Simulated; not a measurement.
# Te2ZnSb, PBE: a self-consistent calculation at fixed positions

Program: an electronic-structure code (development build), plane waves with its own PAW datasets. The cell is a known structure type with other elements put in, at an estimated volume. It was generated, and needn't be a real material.

## Input

Lengths are in Å, energies in eV and positions fractional. Keys for the starting density, mixing and convergence are left out.

```yaml
crystal:
  lattice:
    - [4.182734, 0.0, 0.0]
    - [-2.091367, 3.622358, 0.0]
    - [-2.091367, 1.207453, 6.830489]
  atoms:
    - { symbol: Te, position: [0.24998, 0.75002, 0.74994] }
    - { symbol: Te, position: [0.75002, 0.24998, 0.25006] }
    - { symbol: Zn, position: [0.5, 0.5, 0.5] }
    - { symbol: Sb, position: [0.0, 0.0, 0.0] }
kpoints:
  mp_grid: { grid: [5, 5, 3], shift: [0.5, 0.5, 0.0] }
magnetization:
  spin_polarized: false
scf:
  occupations: { method: fermi_dirac, width: 0.1269 }
  lower_state_search: "off"
hamiltonian:
  pseudopotentials: { kind: paw }
  xc: pbe
basis:
  ecutwfc: 420
```

## Result

- Free energy: -23763.4720 eV per cell, -5940.8680 eV per atom (its zero depends on the PAW datasets)
- Energy extrapolated to zero smearing: -23763.4313 eV per cell
- Valence electrons: 59
- k-points at the start of the run: 24
- Spin: not polarised

Electrons near each atom are the smooth valence density's integral over a sphere (radii in Å: Te 1.40, Zn 1.40, Sb 1.40). The spheres may overlap, only waves up to 11 Å⁻¹ are summed, and the values aren't ionic charges.

| Atom | Electrons |
|---|---|
| Te 1 | 14.10 |
| Te 2 | 14.10 |
| Zn 3 | 11.08 |
| Sb 4 | 13.10 |

Long-wave Fourier components of the smooth valence density, as its integral over the cell times exp(-iG·r), in electrons:

| h k l | d, Å | Re | Im |
|---|---|---|---|
| 0 0 1 | 6.830 | 2.16 | 0.00 |
| 0 1 0 | 3.567 | 0.87 | 0.00 |
| 1 -1 -1 | 3.567 | 0.87 | 0.00 |
| 1 0 0 | 3.567 | 0.87 | 0.00 |
| 0 0 2 | 3.415 | -2.09 | 0.00 |
| 0 1 1 | 3.415 | -2.09 | 0.00 |
| 1 0 -1 | 3.415 | -2.09 | 0.00 |
| 1 -1 0 | 3.415 | -2.11 | 0.00 |
| 0 1 -1 | 2.958 | 35.6 | 0.00 |
| 1 0 1 | 2.958 | 35.6 | 0.00 |
| 1 -1 -2 | 2.958 | 35.6 | 0.00 |
| 0 1 2 | 2.714 | 0.17 | 0.00 |
| 1 0 -2 | 2.714 | 0.17 | 0.00 |
| 1 -1 1 | 2.714 | 0.17 | 0.00 |

This state isn't known to be the ground state.
